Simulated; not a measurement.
# Te2ClIn, PBE: a self-consistent calculation at fixed positions

Program: an electronic-structure code (development build), plane waves with its own PAW datasets. The cell is a known structure type with other elements put in, at an estimated volume. It was generated, and needn't be a real material.

## Input

Lengths are in Å, energies in eV and positions fractional. Keys for the starting density, mixing and convergence are left out.

```yaml
crystal:
  lattice:
    - [2.19708, 3.805452, 0.0]
    - [-2.19708, 3.805452, 0.0]
    - [0.0, -2.536965, 7.713534]
  atoms:
    - { symbol: Te, position: [0.243, 0.243, 0.729] }
    - { symbol: Te, position: [0.757, 0.757, 0.271] }
    - { symbol: Cl, position: [0.5, 0.5, 0.5] }
    - { symbol: In, position: [0.0, 0.0, 0.0] }
kpoints:
  mp_grid: { grid: [5, 5, 3], shift: [0.5, 0.5, 0.0] }
magnetization:
  spin_polarized: false
scf:
  occupations: { method: fermi_dirac, width: 0.0602 }
  lower_state_search: "off"
hamiltonian:
  pseudopotentials: { kind: paw }
  xc: pbe
basis:
  ecutwfc: 420
```

## Result

- Free energy: -20636.8111 eV per cell, -5159.2028 eV per atom (its zero depends on the PAW datasets)
- Energy extrapolated to zero smearing: -20636.7853 eV per cell
- Valence electrons: 52
- k-points at the start of the run: 24
- Spin: not polarised

Electrons near each atom are the smooth valence density's integral over a sphere (radii in Å: Te 1.40, Cl 1.28, In 1.40). The spheres may overlap, only waves up to 11 Å⁻¹ are summed, and the values aren't ionic charges.

| Atom | Electrons |
|---|---|
| Te 1 | 13.87 |
| Te 2 | 13.87 |
| Cl 3 | 6.07 |
| In 4 | 11.20 |

Long-wave Fourier components of the smooth valence density, as its integral over the cell times exp(-iG·r), in electrons:

| h k l | d, Å | Re | Im |
|---|---|---|---|
| 0 0 1 | 7.713 | 1.61 | 0.00 |
| 0 0 2 | 3.857 | -8.13 | 0.00 |
| 0 1 0 | 3.755 | 5.35 | 0.00 |
| 1 0 0 | 3.755 | 5.35 | 0.00 |
| 1 1 -1 | 3.755 | 5.34 | 0.00 |
| 1 0 -1 | 3.615 | -8.49 | 0.00 |
| 0 1 -1 | 3.615 | -8.49 | 0.00 |
| 1 1 0 | 3.615 | -8.47 | 0.00 |
| 1 0 1 | 3.179 | 30.9 | 0.00 |
| 1 1 -2 | 3.179 | 30.9 | 0.00 |
| 0 1 1 | 3.179 | 30.9 | 0.00 |
| 0 1 -2 | 2.939 | 7.93 | 0.00 |
| 1 0 -2 | 2.939 | 7.93 | 0.00 |
| 1 1 1 | 2.939 | 7.93 | 0.00 |

This state isn't known to be the ground state.
